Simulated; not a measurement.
# Pd6Sb2, r2SCAN: a self-consistent calculation at fixed positions

Program: an electronic-structure code (development build), plane waves with its own PAW datasets. The cell is a known structure type with other elements put in, at an estimated volume. It was generated, and needn't be a real material.

## Input

Lengths are in Å, energies in eV and positions fractional. Keys for the starting density, mixing and convergence are left out.

```yaml
crystal:
  lattice:
    - [5.66684292, 0.0, 0.0]
    - [0.0, 4.58643199, 0.0]
    - [0.0, 0.0, 4.99424434]
  atoms:
    - { symbol: Pd, position: [0.0, 0.5, 0.67] }
    - { symbol: Pd, position: [0.5, 0.0, 0.33] }
    - { symbol: Sb, position: [0.0, 0.0, 0.33] }
    - { symbol: Sb, position: [0.5, 0.5, 0.67] }
    - { symbol: Pd, position: [0.25, 0.0, 0.833] }
    - { symbol: Pd, position: [0.75, 0.0, 0.833] }
    - { symbol: Pd, position: [0.75, 0.5, 0.167] }
    - { symbol: Pd, position: [0.25, 0.5, 0.167] }
kpoints:
  mp_grid: { grid: [3, 4, 4], shift: [0.0, 0.0, 0.0] }
magnetization:
  spin_polarized: false
scf:
  occupations: { method: fermi_dirac, width: 0.0306 }
  lower_state_search: "off"
hamiltonian:
  pseudopotentials: { kind: paw }
  xc: r2scan
basis:
  ecutwfc: 500
```

## Result

- Free energy: -54915.7354 eV per cell, -6864.4669 eV per atom (its zero depends on the PAW datasets)
- Energy extrapolated to zero smearing: -54915.7270 eV per cell
- Valence electrons: 138
- k-points at the start of the run: 18
- Spin: not polarised

Electrons near each atom are the smooth valence density's integral over a sphere (radii in Å: Pd 1.40, Sb 1.40). The spheres may overlap, only waves up to 11 Å⁻¹ are summed, and the values aren't ionic charges.

| Atom | Electrons |
|---|---|
| Pd 1 | 17.41 |
| Pd 2 | 17.41 |
| Sb 3 | 13.15 |
| Sb 4 | 13.15 |
| Pd 5 | 17.40 |
| Pd 6 | 17.40 |
| Pd 7 | 17.40 |
| Pd 8 | 17.40 |

Long-wave Fourier components of the smooth valence density, as the integral over the cell of the density times exp(-iG·r), in electrons:

| h k l | d, Å | Re | Im |
|---|---|---|---|
| 0 0 1 | 4.994 | 4.18 | 0.00 |
| 1 0 1 | 3.747 | 0.00 | 5.56 |
| 1 0 -1 | 3.747 | 0.00 | -5.56 |
| 1 1 0 | 3.565 | -6.27 | 0.00 |
| 1 -1 0 | 3.565 | -6.27 | 0.00 |
| 0 1 1 | 3.378 | 0.00 | 4.89 |
| 0 1 -1 | 3.378 | 0.00 | -4.89 |
| 1 1 1 | 2.902 | 2.71 | 0.00 |
| 1 1 -1 | 2.902 | 2.71 | 0.00 |
| 1 -1 1 | 2.902 | 2.71 | 0.00 |
| 1 -1 -1 | 2.902 | 2.71 | 0.00 |
| 2 0 0 | 2.833 | -5.43 | 0.00 |
| 0 0 2 | 2.497 | -38.4 | 0.00 |
| 2 0 1 | 2.464 | -35.9 | 0.00 |

This state isn't known to be the ground state.
